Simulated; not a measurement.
# Sr2Ga2H2Si2, r2SCAN: a self-consistent calculation at fixed positions

Program: an electronic-structure code (development build), plane waves with its own PAW datasets. The cell is strained, with displaced atoms. It was generated, and needn't be a real material.

## Input

Lengths are in Å, energies in eV and positions fractional. Keys for the starting density, mixing and convergence are left out.

```yaml
crystal:
  lattice:
    - [2.244163, 3.564994, -4.92267]
    - [-2.116108, 3.458069, -0.023921]
    - [2.338869, 3.553688, 4.954117]
  atoms:
    - { symbol: Sr, position: [0.991605, 0.060666, 0.996222] }
    - { symbol: Sr, position: [0.49353, 0.028095, 0.486136] }
    - { symbol: Ga, position: [0.042169, 0.664116, 0.614406] }
    - { symbol: Ga, position: [0.530812, 0.626602, 0.09913] }
    - { symbol: H, position: [0.394764, 0.661397, 0.297822] }
    - { symbol: H, position: [0.880119, 0.650018, 0.780463] }
    - { symbol: Si, position: [0.431753, 0.334003, 0.910123] }
    - { symbol: Si, position: [0.920857, 0.317258, 0.365291] }
kpoints:
  mp_grid: { grid: [3, 5, 3], shift: [0.0, 0.0, 0.5] }
magnetization:
  spin_polarized: false
scf:
  occupations: { method: fermi_dirac, width: 0.0141 }
  lower_state_search: "off"
hamiltonian:
  pseudopotentials: { kind: paw }
  xc: r2scan
basis:
  ecutwfc: 500
```

## Result

- Free energy: -16003.4776 eV per cell, -2000.4347 eV per atom (its zero depends on the PAW datasets)
- Energy extrapolated to zero smearing: -16003.4776 eV per cell
- Valence electrons: 56
- k-points at the start of the run: 23
- Spin: not polarised

Electrons near each atom are the smooth valence density's integral over a sphere (radii in Å: Sr 1.40, Ga 1.40, H 0.66, Si 1.40). The spheres may overlap, only waves up to 11 Å⁻¹ are summed, and the values aren't ionic charges.

| Atom | Electrons |
|---|---|
| Sr 1 | 8.06 |
| Sr 2 | 8.04 |
| Ga 3 | 12.21 |
| Ga 4 | 12.47 |
| H 5 | 0.71 |
| H 6 | 0.72 |
| Si 7 | 3.53 |
| Si 8 | 3.30 |

Long-wave Fourier components of the smooth valence density, as the integral over the cell of the density times exp(-iG·r), in electrons:

| h k l | d, Å | Re | Im |
|---|---|---|---|
| 0 0 1 | 6.078 | 1.17 | -0.27 |
| 1 0 0 | 5.993 | -0.31 | -0.47 |
| 1 0 -1 | 4.938 | -9.46 | -9.39 |
| 1 0 1 | 3.812 | -3.27 | 15.1 |
| 1 1 0 | 3.761 | 2.88 | 0.05 |
| 0 1 1 | 3.732 | -4.33 | -1.80 |
| 0 1 0 | 3.651 | -3.96 | 10.8 |
| 1 1 1 | 3.506 | 3.11 | -19.5 |
| 0 0 2 | 3.039 | 12.4 | -13.8 |
| 1 0 -2 | 3.038 | -1.49 | 0.89 |
| 2 0 -1 | 3.006 | -0.12 | 1.05 |
| 2 0 0 | 2.997 | 27.1 | -4.03 |
| 1 1 -1 | 2.960 | 26.1 | -7.72 |
| 1 -1 -1 | 2.912 | 11.3 | 17.3 |

This state isn't known to be the ground state.
